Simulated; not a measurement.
# PtF6Zn, PBE with spin-orbit coupling: a self-consistent calculation at fixed positions

Program: an electronic-structure code (development build), plane waves with its own PAW datasets. The cell is strained, with displaced atoms. It was generated, and needn't be a real material.

## Input

Lengths are in Å, energies in eV and positions fractional. Keys for the starting density, mixing and convergence are left out.

```yaml
crystal:
  lattice:
    - [2.527468, 4.313929, 0.016523]
    - [-2.52134, 4.310391, -0.024146]
    - [0.035578, -2.878844, 4.632666]
  atoms:
    - { symbol: Pt, position: [0.99067, 0.99927, 0.007518] }
    - { symbol: F, position: [0.232221, 0.658282, 0.756009] }
    - { symbol: F, position: [0.855282, 0.238676, 0.746037] }
    - { symbol: F, position: [0.6473, 0.855118, 0.746518] }
    - { symbol: F, position: [0.773444, 0.373083, 0.273724] }
    - { symbol: F, position: [0.146401, 0.749905, 0.254102] }
    - { symbol: F, position: [0.360557, 0.137269, 0.24393] }
    - { symbol: Zn, position: [0.496972, 0.499044, 0.494447] }
kpoints:
  mp_grid: { grid: [4, 4, 4], shift: [0.5, 0.0, 0.0] }
magnetization:
  noncollinear: true
  spin_orbit: true
scf:
  occupations: { method: gaussian, width: 0.0448 }
hamiltonian:
  pseudopotentials: { kind: paw_fr }
  xc: pbe
basis:
  ecutwfc: 420
```

## Result

- Free energy: -20723.5267 eV per cell, -2590.4408 eV per atom (its zero depends on the PAW datasets)
- Energy extrapolated to zero smearing: -20723.5267 eV per cell
- Valence electrons: 72
- k-points at the start of the run: 32
- Spin: spinor wavefunctions, with every site's spin moment under 0.01 μB

Electrons near each atom are the smooth valence density's integral over a sphere (radii in Å: Pt 1.40, F 0.96, Zn 1.40). The spheres may overlap, only waves up to 11 Å⁻¹ are summed, and the values aren't ionic charges.

| Atom | Electrons |
|---|---|
| Pt 1 | 17.75 |
| F 2 | 6.77 |
| F 3 | 6.73 |
| F 4 | 6.78 |
| F 5 | 6.77 |
| F 6 | 6.78 |
| F 7 | 6.75 |
| Zn 8 | 12.06 |

Long-wave Fourier components of the smooth valence density, as the integral over the cell of the density times exp(-iG·r), in electrons:

| h k l | d, Å | Re | Im |
|---|---|---|---|
| 0 0 1 | 4.630 | 3.10 | -0.92 |
| 1 0 0 | 4.175 | 5.11 | 0.72 |
| 0 1 0 | 4.137 | 4.19 | 0.95 |
| 1 1 -1 | 4.120 | 4.58 | 1.09 |
| 0 1 -1 | 3.714 | 28.5 | -0.16 |
| 1 0 -1 | 3.671 | 27.9 | -0.31 |
| 1 1 0 | 3.660 | 27.2 | 0.34 |
| 1 0 1 | 2.733 | 11.2 | -0.58 |
| 1 1 -2 | 2.707 | 11.7 | -0.27 |
| 0 1 1 | 2.695 | 12.3 | 1.32 |
| 1 -1 0 | 2.524 | 2.72 | 0.11 |
| 2 1 -1 | 2.500 | 4.96 | 2.30 |
| 1 2 -1 | 2.497 | 2.29 | 0.32 |
| 0 1 -2 | 2.358 | 0.25 | 1.93 |

This state isn't known to be the ground state.
